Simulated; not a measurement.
# Rh4Sr2B4, r2SCAN: a self-consistent calculation at fixed positions

Program: an electronic-structure code (development build), plane waves with its own PAW datasets. The cell matches entry 7209441 of the Crystallography Open Database, at 1.025 times its volume per atom.

## Input

Lengths are in Å, energies in eV and positions fractional. Keys for the starting density, mixing and convergence are left out.

```yaml
crystal:
  lattice:
    - [0.0, 4.738481, 3.019339]
    - [0.0, -4.738481, 3.019339]
    - [5.380261, 0.0, -3.019339]
  atoms:
    - { symbol: Rh, position: [0.3699, 0.3699, 0.7398] }
    - { symbol: Rh, position: [0.6301, 0.6301, 0.2602] }
    - { symbol: Rh, position: [0.3801, 0.8801, 0.7602] }
    - { symbol: Rh, position: [0.1199, 0.6199, 0.2398] }
    - { symbol: Sr, position: [0.0, 0.0, 0.0] }
    - { symbol: Sr, position: [0.75, 0.25, 0.5] }
    - { symbol: B, position: [0.328, 0.672, 0.0] }
    - { symbol: B, position: [0.672, 0.328, 0.0] }
    - { symbol: B, position: [0.422, 0.578, 0.5] }
    - { symbol: B, position: [0.078, 0.922, 0.5] }
kpoints:
  mp_grid: { grid: [4, 4, 4], shift: [0.0, 0.0, 0.0] }
magnetization:
  spin_polarized: false
scf:
  occupations: { method: fermi_dirac }
  lower_state_search: "off"
hamiltonian:
  pseudopotentials: { kind: paw }
  xc: r2scan
basis:
  ecutwfc: 500
```

## Result

- Free energy: -33404.0115 eV per cell, -3340.4011 eV per atom (its zero depends on the PAW datasets)
- Energy extrapolated to zero smearing: -33403.9770 eV per cell
- Valence electrons: 100
- k-points at the start of the run: 18
- Spin: not polarised

Electrons near each atom are the smooth valence density's integral over a sphere (radii in Å: Rh 1.40, Sr 1.40, B 1.15). The spheres may overlap, only waves up to 11 Å⁻¹ are summed, and the values aren't ionic charges.

| Atom | Electrons |
|---|---|
| Rh 1 | 16.67 |
| Rh 2 | 16.67 |
| Rh 3 | 16.67 |
| Rh 4 | 16.67 |
| Sr 5 | 8.08 |
| Sr 6 | 8.08 |
| B 7 | 2.93 |
| B 8 | 2.93 |
| B 9 | 2.93 |
| B 10 | 2.93 |

Long-wave Fourier components of the smooth valence density, as its integral over the cell times exp(-iG·r), in electrons:

| h k l | d, Å | Re | Im |
|---|---|---|---|
| 0 1 0 | 4.603 | -14.1 | 14.1 |
| 1 0 0 | 4.603 | -14.1 | -14.1 |
| 1 0 -1 | 4.603 | -14.1 | 14.1 |
| 0 1 -1 | 4.603 | -14.1 | -14.1 |
| 1 -1 1 | 3.556 | 4.00 | 0.00 |
| 1 -1 -1 | 3.556 | 4.00 | 0.00 |
| 0 1 1 | 2.933 | 19.5 | 19.5 |
| 0 1 -2 | 2.933 | 19.5 | -19.5 |
| 1 0 1 | 2.933 | 19.5 | -19.5 |
| 1 0 -2 | 2.933 | 19.5 | 19.5 |
| 1 -2 0 | 2.709 | -7.08 | 7.08 |
| 1 -2 1 | 2.709 | -7.08 | -7.08 |
| 2 -1 0 | 2.709 | -7.08 | 7.08 |
| 2 -1 -1 | 2.709 | -7.08 | -7.08 |

This state isn't known to be the ground state.
